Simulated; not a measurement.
# O8Ni2Mn4, a composed functional: a self-consistent calculation at fixed positions

Program: an electronic-structure code (development build), plane waves with its own PAW datasets. The cell is strained, with displaced atoms. It was generated, and needn't be a real material.

## Input

Lengths are in Å, energies in eV and positions fractional. Keys for the starting density, mixing and convergence are left out.

```yaml
crystal:
  lattice:
    - [0.102982, 4.303257, 4.346286]
    - [4.245789, 0.087436, 4.361832]
    - [4.138899, 4.211914, 0.194326]
  atoms:
    - { symbol: O, position: [0.386364, 0.378319, 0.380722] }
    - { symbol: O, position: [0.398837, 0.870175, 0.865355] }
    - { symbol: O, position: [0.393692, 0.384703, 0.848152] }
    - { symbol: O, position: [0.8646, 0.407143, 0.864493] }
    - { symbol: O, position: [0.830482, 0.390379, 0.389263] }
    - { symbol: O, position: [0.867632, 0.863943, 0.860882] }
    - { symbol: O, position: [0.38694, 0.844573, 0.384184] }
    - { symbol: O, position: [0.869444, 0.852924, 0.413209] }
    - { symbol: Ni, position: [0.000848, 0.002793, 0.003806] }
    - { symbol: Ni, position: [0.251867, 0.256464, 0.244448] }
    - { symbol: Mn, position: [0.62911, 0.621246, 0.622461] }
    - { symbol: Mn, position: [0.120933, 0.638733, 0.615198] }
    - { symbol: Mn, position: [0.616909, 0.618832, 0.14013] }
    - { symbol: Mn, position: [0.615994, 0.132553, 0.626303] }
kpoints:
  mp_grid: { grid: [4, 4, 4], shift: [0.0, 0.5, 0.0] }
magnetization:
  spin_polarized: false
scf:
  occupations: { method: fermi_dirac }
  lower_state_search: "off"
hamiltonian:
  pseudopotentials: { kind: paw }
  xc: { exchange: r2scan, correlation: pbesol }
basis:
  ecutwfc: 500
```

## Result

- Free energy: -31885.4891 eV per cell, -2277.5349 eV per atom (its zero depends on the PAW datasets)
- Energy extrapolated to zero smearing: -31885.1039 eV per cell
- Valence electrons: 144
- k-points at the start of the run: 32
- Spin: not polarised

Electrons near each atom are the smooth valence density's integral over a sphere (radii in Å: O 0.95, Ni 1.38, Mn 1.40). The spheres may overlap, only waves up to 11 Å⁻¹ are summed, and the values aren't ionic charges.

| Atom | Electrons |
|---|---|
| O 1 | 5.70 |
| O 2 | 5.69 |
| O 3 | 5.72 |
| O 4 | 5.70 |
| O 5 | 5.74 |
| O 6 | 5.68 |
| O 7 | 5.71 |
| O 8 | 5.73 |
| Ni 9 | 17.72 |
| Ni 10 | 17.76 |
| Mn 11 | 15.00 |
| Mn 12 | 15.01 |
| Mn 13 | 15.06 |
| Mn 14 | 14.96 |

Long-wave Fourier components of the smooth valence density, as its integral over the cell times exp(-iG·r), in electrons:

| h k l | d, Å | Re | Im |
|---|---|---|---|
| 1 1 1 | 4.999 | -4.54 | -5.33 |
| 0 1 0 | 4.866 | -5.98 | 4.63 |
| 1 0 0 | 4.838 | -5.98 | 4.55 |
| 0 0 1 | 4.703 | -5.89 | 3.31 |
| 1 1 0 | 4.250 | 1.83 | 0.46 |
| 1 0 1 | 4.211 | -0.47 | -0.80 |
| 0 1 1 | 4.137 | 1.49 | -0.62 |
| 2 1 1 | 3.057 | 27.7 | -1.97 |
| 1 2 1 | 3.041 | 27.5 | -2.70 |
| 1 -1 0 | 2.955 | 27.5 | -3.95 |
| 1 1 2 | 2.947 | 27.3 | 0.67 |
| 0 1 -1 | 2.930 | 27.4 | -4.05 |
| 1 0 -1 | 2.893 | 27.3 | -2.31 |
| 2 2 1 | 2.621 | 22.6 | -25.9 |

This state isn't known to be the ground state.
